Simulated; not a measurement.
# TiSr15S16, LDA +U: a self-consistent calculation at fixed positions

Program: an electronic-structure code (development build), plane waves with its own PAW datasets. The cell is a crystal's, with a point defect. It was generated, and needn't be a real material.

## Input

Lengths are in Å, energies in eV and positions fractional. Keys for the starting density, mixing and convergence are left out.

```yaml
crystal:
  lattice:
    - [-6.00032126, 6.00032126, 6.00032126]
    - [6.00032126, -6.00032126, 6.00032126]
    - [6.00032126, 6.00032126, -6.00032126]
  atoms:
    - { symbol: Ti, position: [0.0, 0.0, 0.0], spin: 1.0 }
    - { symbol: Sr, position: [0.0, 0.25, 0.75] }
    - { symbol: Sr, position: [0.0, 0.5, 0.5] }
    - { symbol: Sr, position: [0.0, 0.75, 0.25] }
    - { symbol: Sr, position: [0.25, 0.0, 0.75] }
    - { symbol: Sr, position: [0.25, 0.25, 0.5] }
    - { symbol: Sr, position: [0.25, 0.5, 0.25] }
    - { symbol: Sr, position: [0.25, 0.75, 0.0] }
    - { symbol: Sr, position: [0.5, 0.0, 0.5] }
    - { symbol: Sr, position: [0.5, 0.25, 0.25] }
    - { symbol: Sr, position: [0.5, 0.5, 0.0] }
    - { symbol: Sr, position: [0.5, 0.75, 0.75] }
    - { symbol: Sr, position: [0.75, 0.0, 0.25] }
    - { symbol: Sr, position: [0.75, 0.25, 0.0] }
    - { symbol: Sr, position: [0.75, 0.5, 0.75] }
    - { symbol: Sr, position: [0.75, 0.75, 0.5] }
    - { symbol: S, position: [0.5, 0.5, 0.5] }
    - { symbol: S, position: [0.5, 0.75, 0.25] }
    - { symbol: S, position: [0.5, 0.0, 0.0] }
    - { symbol: S, position: [0.5, 0.25, 0.75] }
    - { symbol: S, position: [0.75, 0.5, 0.25] }
    - { symbol: S, position: [0.75, 0.75, 0.0] }
    - { symbol: S, position: [0.75, 0.0, 0.75] }
    - { symbol: S, position: [0.75, 0.25, 0.5] }
    - { symbol: S, position: [0.0, 0.5, 0.0] }
    - { symbol: S, position: [0.0, 0.75, 0.75] }
    - { symbol: S, position: [0.0, 0.0, 0.5] }
    - { symbol: S, position: [0.0, 0.25, 0.25] }
    - { symbol: S, position: [0.25, 0.5, 0.75] }
    - { symbol: S, position: [0.25, 0.75, 0.5] }
    - { symbol: S, position: [0.25, 0.0, 0.25] }
    - { symbol: S, position: [0.25, 0.25, 0.0] }
kpoints:
  mp_grid: { grid: [2, 2, 2], shift: [0.0, 0.0, 0.0] }
magnetization:
  spin_polarized: true
scf:
  occupations: { method: fermi_dirac, width: 0.0128 }
hamiltonian:
  pseudopotentials: { kind: paw }
  xc: lda
  hubbard:
    projectors: all-electron-ortho-atomic
    sites: [{ species: Ti, l: d, u_eff: 6.08 }]
basis:
  ecutwfc: 420
total_charge: 1
```

## Result

- Free energy: -68098.5082 eV per cell, -2128.0784 eV per atom (its zero depends on the PAW datasets)
- Energy extrapolated to zero smearing: -68098.5057 eV per cell
- Valence electrons: 257
- k-points at the start of the run: 8 (the crystal's symmetry wasn't imposed)
- Spin: collinear

Electrons near each atom are the smooth valence density's integral over a sphere (radii in Å: Ti 1.40, Sr 1.40, S 1.32). The spheres may overlap, only waves up to 11 Å⁻¹ are summed, and the values aren't ionic charges. The spin moments are the program's own, from other spheres that don't overlap.

| Atom | Electrons | Spin moment, μB |
|---|---|---|
| Ti 1 | 10.25 | 1.74 |
| Sr 2 | 8.04 | 0.00 |
| Sr 3 | 8.04 | 0.00 |
| Sr 4 | 8.04 | 0.00 |
| Sr 5 | 8.04 | 0.00 |
| Sr 6 | 8.04 | 0.00 |
| Sr 7 | 8.04 | 0.00 |
| Sr 8 | 8.04 | 0.00 |
| Sr 9 | 8.04 | 0.00 |
| Sr 10 | 8.04 | 0.00 |
| Sr 11 | 8.04 | 0.00 |
| Sr 12 | 8.04 | 0.00 |
| Sr 13 | 8.04 | 0.00 |
| Sr 14 | 8.04 | 0.00 |
| Sr 15 | 8.04 | 0.00 |
| Sr 16 | 8.04 | 0.00 |
| S 17 | 5.31 | -0.01 |
| S 18 | 5.31 | -0.01 |
| S 19 | 5.31 | -0.01 |
| S 20 | 5.31 | -0.01 |
| S 21 | 5.31 | -0.01 |
| S 22 | 5.29 | -0.02 |
| S 23 | 5.29 | -0.02 |
| S 24 | 5.31 | -0.01 |
| S 25 | 5.31 | 0.00 |
| S 26 | 5.29 | -0.02 |
| S 27 | 5.31 | -0.01 |
| S 28 | 5.29 | -0.02 |
| S 29 | 5.31 | -0.01 |
| S 30 | 5.31 | -0.01 |
| S 31 | 5.29 | -0.02 |
| S 32 | 5.29 | -0.02 |

Eigenvalues of the Hubbard occupation matrices (spin up; spin down):

- Ti 1 3d: 0.02 0.09 0.09 0.99 0.99; 0.01 0.01 0.02 0.07 0.07

Long-wave Fourier components of the smooth valence density, as its integral over the cell times exp(-iG·r), in electrons:

| h k l | d, Å | Re | Im |
|---|---|---|---|
| 0 0 1 | 8.486 | 2.18 | 0.00 |
| 0 1 0 | 8.486 | 2.18 | 0.00 |
| 0 1 -1 | 8.486 | 2.18 | 0.00 |
| 1 0 0 | 8.486 | 2.18 | 0.00 |
| 1 0 -1 | 8.486 | 2.18 | 0.00 |
| 1 -1 0 | 8.486 | 2.18 | 0.00 |
| 1 1 -1 | 6.000 | 2.27 | 0.00 |
| 1 -1 1 | 6.000 | 2.27 | 0.00 |
| 1 -1 -1 | 6.000 | 2.27 | 0.00 |
| 0 1 1 | 4.899 | 2.40 | 0.00 |
| 0 1 -2 | 4.899 | 2.40 | 0.00 |
| 0 2 -1 | 4.899 | 2.43 | 0.00 |
| 1 0 1 | 4.899 | 2.39 | 0.00 |
| 1 0 -2 | 4.899 | 2.39 | 0.00 |

This state isn't known to be the ground state.
